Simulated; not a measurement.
# TbRhIn5, PBE: a self-consistent calculation at fixed positions

Program: an electronic-structure code (development build), plane waves with its own PAW datasets. The cell matches entry 4332287 of the Crystallography Open Database, at 1.006 times its volume per atom.

## Input

Lengths are in Å, energies in eV and positions fractional. Keys for the starting density, mixing and convergence are left out.

```yaml
crystal:
  lattice:
    - [4.60854458, 0.0, 0.0]
    - [0.0, 4.60854458, 0.0]
    - [0.0, 0.0, 7.45081435]
  atoms:
    - { symbol: Tb, position: [0.0, 0.0, 0.0] }
    - { symbol: Rh, position: [0.0, 0.0, 0.5] }
    - { symbol: In, position: [0.5, 0.5, 0.0] }
    - { symbol: In, position: [0.0, 0.5, 0.3019] }
    - { symbol: In, position: [0.5, 0.0, 0.3019] }
    - { symbol: In, position: [0.0, 0.5, 0.6981] }
    - { symbol: In, position: [0.5, 0.0, 0.6981] }
kpoints:
  mp_grid: { grid: [4, 4, 3], shift: [0.0, 0.0, 0.5] }
magnetization:
  spin_polarized: true
scf:
  occupations: { method: fermi_dirac }
hamiltonian:
  pseudopotentials: { kind: paw }
  xc: pbe
basis:
  ecutwfc: 420
```

## Result

- Free energy: -44338.8206 eV per cell, -6334.1172 eV per atom (its zero depends on the PAW datasets)
- Energy extrapolated to zero smearing: -44338.7054 eV per cell
- Valence electrons: 101
- k-points at the start of the run: 12
- Spin: collinear
- Total spin moment of the cell: about 5.7 μB

Electrons near each atom are the smooth valence density's integral over a sphere (radii in Å: Tb 1.40, Rh 1.40, In 1.40). The spheres may overlap, only waves up to 11 Å⁻¹ are summed, and the values aren't ionic charges. The spin moments are the program's own, from other spheres that don't overlap.

| Atom | Electrons | Spin moment, μB |
|---|---|---|
| Tb 1 | 16.82 | 5.80 |
| Rh 2 | 16.37 | -0.01 |
| In 3 | 11.52 | -0.04 |
| In 4 | 11.55 | -0.01 |
| In 5 | 11.55 | -0.01 |
| In 6 | 11.55 | -0.01 |
| In 7 | 11.55 | -0.01 |

Long-wave Fourier components of the smooth valence density, as the integral over the cell of the density times exp(-iG·r), in electrons:

| h k l | d, Å | Re | Im |
|---|---|---|---|
| 0 0 1 | 7.451 | -1.81 | 0.00 |
| 0 1 0 | 4.609 | 18.8 | 0.00 |
| 1 0 0 | 4.609 | 18.8 | 0.00 |
| 0 1 1 | 3.919 | -8.41 | 0.00 |
| 0 1 -1 | 3.919 | -8.41 | 0.00 |
| 1 0 1 | 3.919 | -8.41 | 0.00 |
| 1 0 -1 | 3.919 | -8.41 | 0.00 |
| 0 0 2 | 3.725 | 6.54 | 0.00 |
| 1 1 0 | 3.259 | -0.65 | 0.00 |
| 1 -1 0 | 3.259 | -0.65 | 0.00 |
| 1 1 1 | 2.986 | 17.9 | 0.00 |
| 1 1 -1 | 2.986 | 17.9 | 0.00 |
| 1 -1 1 | 2.986 | 17.9 | 0.00 |
| 1 -1 -1 | 2.986 | 17.9 | 0.00 |

This state isn't known to be the ground state. An open f shell has many self-consistent states, and a run often ends in a higher one.
